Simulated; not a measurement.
# MgPbF6SrCd2Sb2, r2SCAN: a self-consistent calculation at fixed positions

Program: an electronic-structure code (development build), plane waves with its own PAW datasets. The cell is a stack of two films. It was generated, and needn't be a real material.

## Input

Lengths are in Å, energies in eV and positions fractional. Keys for the starting density, mixing and convergence are left out.

```yaml
crystal:
  lattice:
    - [4.815228, 0.006411, 0.057152]
    - [-2.413387, -4.245894, -0.095997]
    - [0.144422, 0.189114, 12.354011]
  atoms:
    - { symbol: Mg, position: [0.026959, 0.113335, 0.277263] }
    - { symbol: Pb, position: [0.354791, 0.768495, 0.071244] }
    - { symbol: F, position: [0.997451, 0.795832, 0.370283] }
    - { symbol: F, position: [0.607007, 0.903679, 0.236319] }
    - { symbol: F, position: [0.122015, 0.970761, 0.117312] }
    - { symbol: F, position: [0.034209, 0.419634, 0.176901] }
    - { symbol: F, position: [0.433581, 0.327189, 0.308905] }
    - { symbol: F, position: [0.57289, 0.528552, 0.028897] }
    - { symbol: Sr, position: [0.649054, 0.548002, 0.497844] }
    - { symbol: Cd, position: [0.984221, 0.22248, 0.833475] }
    - { symbol: Cd, position: [0.316899, 0.880764, 0.69732] }
    - { symbol: Sb, position: [0.98333, 0.21118, 0.631007] }
    - { symbol: Sb, position: [0.31724, 0.882739, 0.900794] }
kpoints:
  mp_grid: { grid: [4, 4, 2], shift: [0.5, 0.5, 0.5] }
magnetization:
  spin_polarized: false
scf:
  occupations: { method: fermi_dirac }
  lower_state_search: "off"
hamiltonian:
  pseudopotentials: { kind: paw }
  xc: r2scan
basis:
  ecutwfc: 500
```

## Result

- Free energy: -51797.6619 eV per cell, -3984.4355 eV per atom (its zero depends on the PAW datasets)
- Energy extrapolated to zero smearing: -51797.6590 eV per cell
- Valence electrons: 146
- k-points at the start of the run: 16
- Spin: not polarised

Electrons near each atom are the smooth valence density's integral over a sphere (radii in Å: Mg 1.40, Pb 1.40, F 0.96, Sr 1.40, Cd 1.40, Sb 1.40). The spheres may overlap, only waves up to 11 Å⁻¹ are summed, and the values aren't ionic charges.

| Atom | Electrons |
|---|---|
| Mg 1 | 10.44 |
| Pb 2 | 12.62 |
| F 3 | 6.77 |
| F 4 | 6.75 |
| F 5 | 6.83 |
| F 6 | 6.76 |
| F 7 | 6.78 |
| F 8 | 6.75 |
| Sr 9 | 8.10 |
| Cd 10 | 18.85 |
| Cd 11 | 18.83 |
| Sb 12 | 13.39 |
| Sb 13 | 13.66 |

Long-wave Fourier components of the smooth valence density, as its integral over the cell times exp(-iG·r), in electrons:

| h k l | d, Å | Re | Im |
|---|---|---|---|
| 0 0 1 | 12.347 | 14.7 | 8.12 |
| 0 0 2 | 6.173 | -22.4 | -6.17 |
| 0 1 0 | 4.241 | 25.2 | 1.28 |
| 1 -1 0 | 4.191 | -8.39 | 14.9 |
| 1 0 0 | 4.183 | 14.8 | -27.3 |
| 0 0 3 | 4.116 | 7.10 | 4.42 |
| 0 1 -1 | 4.050 | -2.21 | -3.73 |
| 1 -1 1 | 4.012 | -23.3 | -15.6 |
| 0 1 1 | 3.973 | 11.2 | 20.0 |
| 1 0 1 | 3.968 | 4.62 | -8.51 |
| 1 0 -1 | 3.956 | -16.8 | -20.4 |
| 1 -1 -1 | 3.926 | -4.43 | 32.6 |
| 0 1 -2 | 3.548 | -30.5 | 16.4 |
| 1 -1 2 | 3.526 | 14.1 | -5.46 |

This state isn't known to be the ground state.
